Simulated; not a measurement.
# Ni2NbAg, HSE06: a self-consistent calculation at fixed positions

Program: an electronic-structure code (development build), plane waves with its own PAW datasets. The cell is a known structure type with other elements put in, then strained and with its atoms displaced. It was generated, and needn't be a real material.

## Input

Lengths are in Å, energies in eV and positions fractional. Keys for the starting density, mixing and convergence are left out.

```yaml
crystal:
  lattice:
    - [0.058906, 3.043802, 2.981791]
    - [3.006953, 0.036019, 3.004679]
    - [2.902717, 2.962454, 0.140254]
  atoms:
    - { symbol: Ni, position: [0.226799, 0.238485, 0.271977], spin: 2.0 }
    - { symbol: Ni, position: [0.755848, 0.708996, 0.781173], spin: 2.0 }
    - { symbol: Nb, position: [0.494884, 0.514672, 0.492009], spin: 1.0 }
    - { symbol: Ag, position: [0.015354, 0.995401, 0.99376] }
kpoints:
  mp_grid: { grid: [5, 5, 6], shift: [0, 0, 0] }
magnetization:
  spin_polarized: true
scf:
  occupations: { method: cold, width: 0.2868 }
hamiltonian:
  pseudopotentials: { kind: paw }
  xc: hse06
basis:
  ecutwfc: 420
```

## Result

- Free energy: -23822.3961 eV per cell, -5955.5990 eV per atom (its zero depends on the PAW datasets)
- Energy extrapolated to zero smearing: -23822.4029 eV per cell
- Valence electrons: 68
- k-points at the start of the run: 76
- Spin: collinear
- Total spin moment of the cell: about 1.6 μB

Electrons near each atom are the smooth valence density's integral over a sphere (radii in Å: Ni 1.38, Nb 1.40, Ag 1.40). The spheres may overlap, only waves up to 11 Å⁻¹ are summed, and the values aren't ionic charges. The spin moments are the program's own, from other spheres that don't overlap.

| Atom | Electrons | Spin moment, μB |
|---|---|---|
| Ni 1 | 18.11 | 0.74 |
| Ni 2 | 18.19 | 0.49 |
| Nb 3 | 11.55 | 0.21 |
| Ag 4 | 18.70 | -0.02 |

Long-wave Fourier components of the smooth valence density, as its integral over the cell times exp(-iG·r), in electrons:

| h k l | d, Å | Re | Im |
|---|---|---|---|
| 1 1 1 | 3.490 | 5.29 | -0.39 |
| 0 1 0 | 3.434 | 3.46 | 0.71 |
| 1 0 0 | 3.395 | 8.66 | -1.40 |
| 0 0 1 | 3.273 | 6.88 | 0.04 |
| 1 0 1 | 2.983 | -7.66 | 2.89 |
| 0 1 1 | 2.922 | -8.06 | 0.63 |
| 1 1 0 | 2.918 | -7.47 | -7.12 |
| 2 1 1 | 2.129 | 34.8 | 1.30 |
| 1 2 1 | 2.125 | 34.6 | 4.34 |
| 1 -1 0 | 2.105 | 34.1 | -2.98 |
| 1 1 2 | 2.070 | 34.0 | -2.22 |
| 0 1 -1 | 2.045 | 32.4 | 6.28 |
| 1 0 -1 | 2.009 | 32.4 | 3.44 |
| 2 1 2 | 1.813 | 7.01 | -0.99 |

This state isn't known to be the ground state.
